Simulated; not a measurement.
# Ni2P4, ωPBEh: a self-consistent calculation at fixed positions

Program: an electronic-structure code (development build), plane waves with its own PAW datasets. The cell is a known structure type with other elements put in, then strained and with its atoms displaced. It was generated, and needn't be a real material.

## Input

Lengths are in Å, energies in eV and positions fractional. Keys for the starting density, mixing and convergence are left out.

```yaml
crystal:
  lattice:
    - [4.787375, -0.097246, 0.09502]
    - [-0.112515, 5.778108, 0.251085]
    - [0.054359, 0.124147, 2.831959]
  atoms:
    - { symbol: Ni, position: [0.012071, 0.012769, 0.029727] }
    - { symbol: Ni, position: [0.491357, 0.51273, 0.46712] }
    - { symbol: P, position: [0.168126, 0.358877, 0.99264] }
    - { symbol: P, position: [0.810505, 0.595019, 0.038433] }
    - { symbol: P, position: [0.644419, 0.150168, 0.543845] }
    - { symbol: P, position: [0.367038, 0.848201, 0.515588] }
kpoints:
  mp_grid: { grid: [3, 2, 5], shift: [0, 0, 0] }
magnetization:
  spin_polarized: false
scf:
  occupations: { method: methfessel_paxton, width: 0.1636 }
hamiltonian:
  pseudopotentials: { kind: paw }
  xc: wpbeh
basis:
  ecutwfc: 420
```

## Result

The hybrid ran on the mesh above. Its free energy and density were then corrected to a 4×3×6 mesh, by adding the change that a PBE run showed between the two meshes.

- Free energy: -14702.9793 eV per cell, -2450.4966 eV per atom (its zero depends on the PAW datasets)
- Valence electrons: 56
- k-points at the start of the run: 16
- Spin: not polarised

Electrons near each atom are the smooth valence density's integral over a sphere (radii in Å: Ni 1.38, P 1.39). The spheres may overlap, only waves up to 11 Å⁻¹ are summed, and the values aren't ionic charges.

| Atom | Electrons |
|---|---|
| Ni 1 | 18.06 |
| Ni 2 | 19.02 |
| P 3 | 5.01 |
| P 4 | 5.17 |
| P 5 | 4.78 |
| P 6 | 4.92 |

Long-wave Fourier components of the smooth valence density, as its integral over the cell times exp(-iG·r), in electrons:

| h k l | d, Å | Re | Im |
|---|---|---|---|
| 0 1 0 | 5.758 | -1.07 | -0.77 |
| 1 0 0 | 4.782 | -1.40 | -1.74 |
| 1 -1 0 | 3.757 | 26.2 | 2.16 |
| 1 1 0 | 3.604 | 26.1 | -3.67 |
| 0 2 0 | 2.879 | 25.7 | -4.27 |
| 0 0 1 | 2.822 | 0.11 | -4.94 |
| 0 1 1 | 2.627 | 22.1 | -1.60 |
| 1 -2 0 | 2.514 | -2.72 | -1.12 |
| 1 0 1 | 2.476 | 26.0 | -0.29 |
| 0 1 -1 | 2.450 | 21.0 | -2.85 |
| 1 2 0 | 2.421 | 2.99 | -1.02 |
| 2 0 0 | 2.391 | 22.4 | -0.70 |
| 1 0 -1 | 2.387 | 25.6 | -0.26 |
| 1 1 1 | 2.322 | -2.60 | -6.16 |

This state isn't known to be the ground state.
